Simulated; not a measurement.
# W2O2Cl8, r2SCAN: a self-consistent calculation at fixed positions

Program: an electronic-structure code (development build), plane waves with its own PAW datasets. The cell is a slab in vacuum. It was generated, and needn't be a real material.

## Input

Lengths are in Å, energies in eV and positions fractional. Keys for the starting density, mixing and convergence are left out.

```yaml
crystal:
  lattice:
    - [4.173636, 0.0, 0.0]
    - [2.079267, 6.057949, 0.0]
    - [0.0, 0.0, 24.547009]
  atoms:
    - { symbol: W, position: [0.60493, 0.980601, 0.228504] }
    - { symbol: W, position: [0.09287, 0.963467, 0.475598] }
    - { symbol: O, position: [0.085931, 0.996506, 0.229269] }
    - { symbol: O, position: [0.615005, 0.008222, 0.474339] }
    - { symbol: Cl, position: [0.229078, 0.823918, 0.062652] }
    - { symbol: Cl, position: [0.753132, 0.781144, 0.309865] }
    - { symbol: Cl, position: [0.840771, 0.643862, 0.178645] }
    - { symbol: Cl, position: [0.34378, 0.669615, 0.428995] }
    - { symbol: Cl, position: [0.560503, 0.191452, 0.142206] }
    - { symbol: Cl, position: [0.063845, 0.190413, 0.393168] }
    - { symbol: Cl, position: [0.943302, 0.318014, 0.028093] }
    - { symbol: Cl, position: [0.453842, 0.326792, 0.276643] }
kpoints:
  mp_grid: { grid: [5, 3, 1], shift: [0.5, 0.0, 0.0] }
magnetization:
  spin_polarized: false
scf:
  occupations: { method: fermi_dirac }
  lower_state_search: "off"
hamiltonian:
  pseudopotentials: { kind: paw }
  xc: r2scan
basis:
  ecutwfc: 500
```

## Result

- Free energy: -30600.3525 eV per cell, -2550.0294 eV per atom (its zero depends on the PAW datasets)
- Energy extrapolated to zero smearing: -30600.1876 eV per cell
- Valence electrons: 96
- k-points at the start of the run: 8
- Spin: not polarised

Electrons near each atom are the smooth valence density's integral over a sphere (radii in Å: W 1.40, O 0.95, Cl 1.28). The spheres may overlap, only waves up to 11 Å⁻¹ are summed, and the values aren't ionic charges.

| Atom | Electrons |
|---|---|
| W 1 | 12.04 |
| W 2 | 12.34 |
| O 3 | 5.58 |
| O 4 | 5.61 |
| Cl 5 | 5.84 |
| Cl 6 | 6.20 |
| Cl 7 | 6.12 |
| Cl 8 | 6.28 |
| Cl 9 | 6.09 |
| Cl 10 | 6.11 |
| Cl 11 | 5.84 |
| Cl 12 | 6.16 |

Long-wave Fourier components of the smooth valence density, as the integral over the cell of the density times exp(-iG·r), in electrons:

| h k l | d, Å | Re | Im |
|---|---|---|---|
| 0 0 1 | 24.547 | -11.5 | -58.8 |
| 0 0 2 | 12.274 | -0.38 | 0.64 |
| 0 0 3 | 8.182 | -17.1 | -5.69 |
| 0 0 4 | 6.137 | 24.7 | 16.1 |
| 0 1 0 | 6.058 | 30.1 | 2.98 |
| 0 1 1 | 5.881 | -11.8 | -22.1 |
| 0 1 -1 | 5.881 | -15.3 | 11.2 |
| 0 1 2 | 5.432 | 0.58 | 0.70 |
| 0 1 -2 | 5.432 | 2.48 | 0.14 |
| 0 0 5 | 4.909 | 2.21 | -29.2 |
| 0 1 3 | 4.869 | -17.7 | -1.64 |
| 0 1 -3 | 4.869 | -18.6 | -8.74 |
| 0 1 4 | 4.311 | 16.8 | 14.6 |
| 0 1 -4 | 4.311 | 21.1 | -9.07 |

This state isn't known to be the ground state.
